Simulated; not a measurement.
# Li2Er2O6, PBE: a self-consistent calculation at fixed positions

Program: an electronic-structure code (development build), plane waves with its own PAW datasets. The cell is a known structure type with other elements put in, at an estimated volume. It was generated, and needn't be a real material.

## Input

Lengths are in Å, energies in eV and positions fractional. Keys for the starting density, mixing and convergence are left out.

```yaml
crystal:
  lattice:
    - [5.58577948, 0.0, 0.0]
    - [-2.79288924, 4.83743079, 0.0]
    - [-2.79288924, 1.6124766, 4.87154499]
  atoms:
    - { symbol: Li, position: [0.25, 0.75, 0.75] }
    - { symbol: Li, position: [0.75, 0.25, 0.25] }
    - { symbol: Er, position: [0.0, 0.0, 0.0] }
    - { symbol: Er, position: [0.5, 0.5, 0.5] }
    - { symbol: O, position: [0.1431, 0.25, 0.2499] }
    - { symbol: O, position: [0.75, 0.6432, 0.2499] }
    - { symbol: O, position: [0.3568, 0.8569, 0.2499] }
    - { symbol: O, position: [0.8569, 0.75, 0.7501] }
    - { symbol: O, position: [0.25, 0.3568, 0.7501] }
    - { symbol: O, position: [0.6432, 0.1431, 0.7501] }
kpoints:
  mp_grid: { grid: [4, 4, 4], shift: [0.0, 0.0, 0.5] }
magnetization:
  spin_polarized: true
scf:
  occupations: { method: fermi_dirac, width: 0.0929 }
hamiltonian:
  pseudopotentials: { kind: paw }
  xc: pbe
basis:
  ecutwfc: 420
```

## Result

- Free energy: -27992.0000 eV per cell, -2799.2000 eV per atom (its zero depends on the PAW datasets)
- Energy extrapolated to zero smearing: -27991.8944 eV per cell
- Valence electrons: 86
- k-points at the start of the run: 12
- Spin: collinear
- Total spin moment of the cell: about 9.9 μB

Electrons near each atom are the smooth valence density's integral over a sphere (radii in Å: Li 1.40, Er 1.40, O 0.95). The spheres may overlap, only waves up to 11 Å⁻¹ are summed, and the values aren't ionic charges. The spin moments are the program's own, from other spheres that don't overlap.

| Atom | Electrons | Spin moment, μB |
|---|---|---|
| Li 1 | 2.58 | 0.00 |
| Li 2 | 2.58 | 0.00 |
| Er 3 | 20.46 | 3.17 |
| Er 4 | 20.46 | 3.17 |
| O 5 | 5.59 | 0.54 |
| O 6 | 5.59 | 0.54 |
| O 7 | 5.59 | 0.54 |
| O 8 | 5.59 | 0.54 |
| O 9 | 5.59 | 0.54 |
| O 10 | 5.59 | 0.54 |

Long-wave Fourier components of the smooth valence density, as its integral over the cell times exp(-iG·r), in electrons:

| h k l | d, Å | Re | Im |
|---|---|---|---|
| 0 0 1 | 4.872 | 0.02 | 0.00 |
| 1 0 -1 | 4.034 | 35.3 | 0.00 |
| 1 -1 0 | 4.034 | 35.3 | 0.00 |
| 0 1 1 | 4.034 | 35.3 | 0.00 |
| 0 1 -1 | 2.916 | 26.8 | 0.00 |
| 1 0 1 | 2.916 | 26.8 | 0.00 |
| 1 -1 -2 | 2.916 | 26.8 | 0.00 |
| 2 -1 -1 | 2.793 | 19.4 | 0.00 |
| 1 1 0 | 2.793 | 19.4 | 0.00 |
| 1 -2 -1 | 2.793 | 19.4 | 0.00 |
| 0 0 2 | 2.436 | -1.58 | 0.00 |
| 2 -1 -2 | 2.423 | -16.7 | 0.00 |
| 1 1 1 | 2.423 | -16.7 | 0.00 |
| 1 1 -1 | 2.423 | 16.7 | 0.00 |

This state isn't known to be the ground state. An open f shell has many self-consistent states, and a run often ends in a higher one.
